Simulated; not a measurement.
# Ga2F6, PBE: a self-consistent calculation at fixed positions

Program: an electronic-structure code (development build), plane waves with its own PAW datasets. The cell is strained, with displaced atoms. It was generated, and needn't be a real material.

## Input

Lengths are in Å, energies in eV and positions fractional. Keys for the starting density, mixing and convergence are left out.

```yaml
crystal:
  lattice:
    - [4.959679, 0.066564, 0.017674]
    - [-2.422193, 4.280664, -0.075196]
    - [-2.445355, 1.338502, 4.343226]
  atoms:
    - { symbol: Ga, position: [0.99929, 0.002512, 0.985707] }
    - { symbol: Ga, position: [0.50537, 0.513733, 0.504458] }
    - { symbol: F, position: [0.150673, 0.626871, 0.255886] }
    - { symbol: F, position: [0.377199, 0.308786, 0.230577] }
    - { symbol: F, position: [0.738156, 0.848181, 0.246984] }
    - { symbol: F, position: [0.881363, 0.385046, 0.758964] }
    - { symbol: F, position: [0.61835, 0.713166, 0.768472] }
    - { symbol: F, position: [0.240478, 0.129193, 0.751676] }
kpoints:
  mp_grid: { grid: [5, 4, 4], shift: [0.5, 0.5, 0.0] }
magnetization:
  spin_polarized: false
scf:
  occupations: { method: fermi_dirac }
  lower_state_search: "off"
hamiltonian:
  pseudopotentials: { kind: paw }
  xc: pbe
basis:
  ecutwfc: 420
```

## Result

- Free energy: -12419.4536 eV per cell, -1552.4317 eV per atom (its zero depends on the PAW datasets)
- Energy extrapolated to zero smearing: -12419.4536 eV per cell
- Valence electrons: 68
- k-points at the start of the run: 40
- Spin: not polarised

Electrons near each atom are the smooth valence density's integral over a sphere (radii in Å: Ga 1.40, F 0.96). The spheres may overlap, only waves up to 11 Å⁻¹ are summed, and the values aren't ionic charges.

| Atom | Electrons |
|---|---|
| Ga 1 | 12.87 |
| Ga 2 | 13.88 |
| F 3 | 6.78 |
| F 4 | 6.78 |
| F 5 | 6.77 |
| F 6 | 6.75 |
| F 7 | 6.80 |
| F 8 | 6.77 |

Long-wave Fourier components of the smooth valence density, as its integral over the cell times exp(-iG·r), in electrons:

| h k l | d, Å | Re | Im |
|---|---|---|---|
| 0 0 1 | 4.373 | 1.74 | 1.16 |
| 0 1 0 | 4.133 | -4.80 | 1.85 |
| 1 0 0 | 4.117 | -0.92 | -0.58 |
| 1 -1 -1 | 4.017 | -1.71 | -0.81 |
| 1 0 -1 | 3.639 | 23.5 | -2.07 |
| 1 -1 0 | 3.602 | 26.8 | 2.27 |
| 0 1 1 | 3.553 | 24.7 | 0.40 |
| 0 1 -1 | 2.650 | 11.1 | -2.65 |
| 1 0 1 | 2.607 | 11.4 | 1.97 |
| 1 -1 -2 | 2.569 | 11.0 | -0.60 |
| 1 1 0 | 2.516 | 4.70 | -1.95 |
| 2 -1 -1 | 2.479 | 2.04 | 0.43 |
| 1 -2 -1 | 2.458 | 2.89 | -0.72 |
| 1 0 -2 | 2.255 | 1.63 | -1.42 |

This state isn't known to be the ground state.
